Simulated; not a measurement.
# Tm2Ge4, PBE: a self-consistent calculation at fixed positions

Program: an electronic-structure code (development build), plane waves with its own PAW datasets. The cell is strained, with displaced atoms. It was generated, and needn't be a real material.

## Input

Lengths are in Å, energies in eV and positions fractional. Keys for the starting density, mixing and convergence are left out.

```yaml
crystal:
  lattice:
    - [3.98676, 0.001046, 3.8e-05]
    - [1.991323, -7.84064, -0.00104]
    - [-3.7e-05, -0.00052, -3.852477]
  atoms:
    - { symbol: Tm, position: [0.088472, 0.791929, 0.748897], spin: 2.0 }
    - { symbol: Tm, position: [0.906147, 0.2066, 0.254001], spin: 2.0 }
    - { symbol: Ge, position: [0.757087, 0.502605, 0.748813] }
    - { symbol: Ge, position: [0.250403, 0.496248, 0.254479] }
    - { symbol: Ge, position: [0.444169, 0.103463, 0.760764] }
    - { symbol: Ge, position: [0.545741, 0.899285, 0.260687] }
kpoints:
  mp_grid: { grid: [5, 3, 5], shift: [0.0, 0.5, 0.0] }
magnetization:
  spin_polarized: true
scf:
  occupations: { method: methfessel_paxton, width: 0.2758 }
hamiltonian:
  pseudopotentials: { kind: paw }
  xc: pbe
basis:
  ecutwfc: 420
```

## Result

- Free energy: -43005.6704 eV per cell, -7167.6117 eV per atom (its zero depends on the PAW datasets)
- Energy extrapolated to zero smearing: -43005.6421 eV per cell
- Valence electrons: 102
- k-points at the start of the run: 38
- Spin: collinear
- Total spin moment of the cell: about 2.9 μB

Electrons near each atom are the smooth valence density's integral over a sphere (radii in Å: Tm 1.40, Ge 1.40). The spheres may overlap, only waves up to 11 Å⁻¹ are summed, and the values aren't ionic charges. The spin moments are the program's own, from other spheres that don't overlap.

| Atom | Electrons | Spin moment, μB |
|---|---|---|
| Tm 1 | 20.96 | 1.47 |
| Tm 2 | 20.97 | 1.47 |
| Ge 3 | 12.90 | -0.01 |
| Ge 4 | 12.90 | -0.01 |
| Ge 5 | 13.16 | 0.00 |
| Ge 6 | 13.17 | 0.00 |

Long-wave Fourier components of the smooth valence density, as the integral over the cell of the density times exp(-iG·r), in electrons:

| h k l | d, Å | Re | Im |
|---|---|---|---|
| 0 1 0 | 7.841 | 6.15 | -0.22 |
| 0 2 0 | 3.921 | -2.64 | -0.24 |
| 1 0 0 | 3.864 | 9.63 | -0.16 |
| 1 1 0 | 3.863 | 4.88 | 0.11 |
| 0 0 1 | 3.853 | -0.96 | 0.01 |
| 0 1 1 | 3.458 | -20.3 | -0.82 |
| 0 1 -1 | 3.457 | 20.8 | -0.28 |
| 1 -1 0 | 3.171 | -21.1 | -0.58 |
| 1 2 0 | 3.169 | -24.6 | -0.57 |
| 0 2 1 | 2.748 | 3.22 | -1.51 |
| 0 2 -1 | 2.748 | -3.08 | -0.63 |
| 1 0 -1 | 2.728 | -3.91 | -1.24 |
| 1 0 1 | 2.728 | 3.13 | 0.54 |
| 1 1 1 | 2.728 | -7.63 | -0.55 |

This state isn't known to be the ground state. An open f shell has many self-consistent states, and a run often ends in a higher one.
